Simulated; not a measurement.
# Pd3LuB, r2SCAN: a self-consistent calculation at fixed positions

Program: an electronic-structure code (development build), plane waves with its own PAW datasets. The cell matches entry 1511229 of the Crystallography Open Database, at 1.048 times its volume per atom.

## Input

Lengths are in Å, energies in eV and positions fractional. Keys for the starting density, mixing and convergence are left out.

```yaml
crystal:
  lattice:
    - [4.153916, 0.0, 0.0]
    - [0.0, 4.153916, 0.0]
    - [0.0, 0.0, 4.153916]
  atoms:
    - { symbol: Pd, position: [0.0, 0.5, 0.5] }
    - { symbol: Pd, position: [0.5, 0.0, 0.5] }
    - { symbol: Pd, position: [0.5, 0.5, 0.0] }
    - { symbol: Lu, position: [0.0, 0.0, 0.0] }
    - { symbol: B, position: [0.5, 0.5, 0.5] }
kpoints:
  mp_grid: { grid: [4, 4, 4], shift: [0.0, 0.0, 0.0] }
magnetization:
  spin_polarized: false
scf:
  occupations: { method: fermi_dirac }
  lower_state_search: "off"
hamiltonian:
  pseudopotentials: { kind: paw }
  xc: r2scan
basis:
  ecutwfc: 500
```

## Result

- Free energy: -35860.5086 eV per cell, -7172.1017 eV per atom (its zero depends on the PAW datasets)
- Energy extrapolated to zero smearing: -35860.4484 eV per cell
- Valence electrons: 82
- k-points at the start of the run: 10
- Spin: not polarised

Electrons near each atom are the smooth valence density's integral over a sphere (radii in Å: Pd 1.40, Lu 1.40, B 1.15). The spheres may overlap, only waves up to 11 Å⁻¹ are summed, and the values aren't ionic charges.

| Atom | Electrons |
|---|---|
| Pd 1 | 17.69 |
| Pd 2 | 17.69 |
| Pd 3 | 17.69 |
| Lu 4 | 22.85 |
| B 5 | 3.40 |

Long-wave Fourier components of the smooth valence density, as its integral over the cell times exp(-iG·r), in electrons:

| h k l | d, Å | Re | Im |
|---|---|---|---|
| 0 0 1 | 4.154 | 3.83 | 0.00 |
| 0 1 0 | 4.154 | 3.83 | 0.00 |
| 1 0 0 | 4.154 | 3.83 | 0.00 |
| 0 1 1 | 2.937 | 6.74 | 0.00 |
| 0 1 -1 | 2.937 | 6.74 | 0.00 |
| 1 0 1 | 2.937 | 6.74 | 0.00 |
| 1 0 -1 | 2.937 | 6.74 | 0.00 |
| 1 1 0 | 2.937 | 6.74 | 0.00 |
| 1 -1 0 | 2.937 | 6.74 | 0.00 |
| 1 1 1 | 2.398 | 42.0 | 0.00 |
| 1 1 -1 | 2.398 | 42.0 | 0.00 |
| 1 -1 1 | 2.398 | 42.0 | 0.00 |
| 1 -1 -1 | 2.398 | 42.0 | 0.00 |
| 0 0 2 | 2.077 | 37.0 | 0.00 |

This state isn't known to be the ground state.
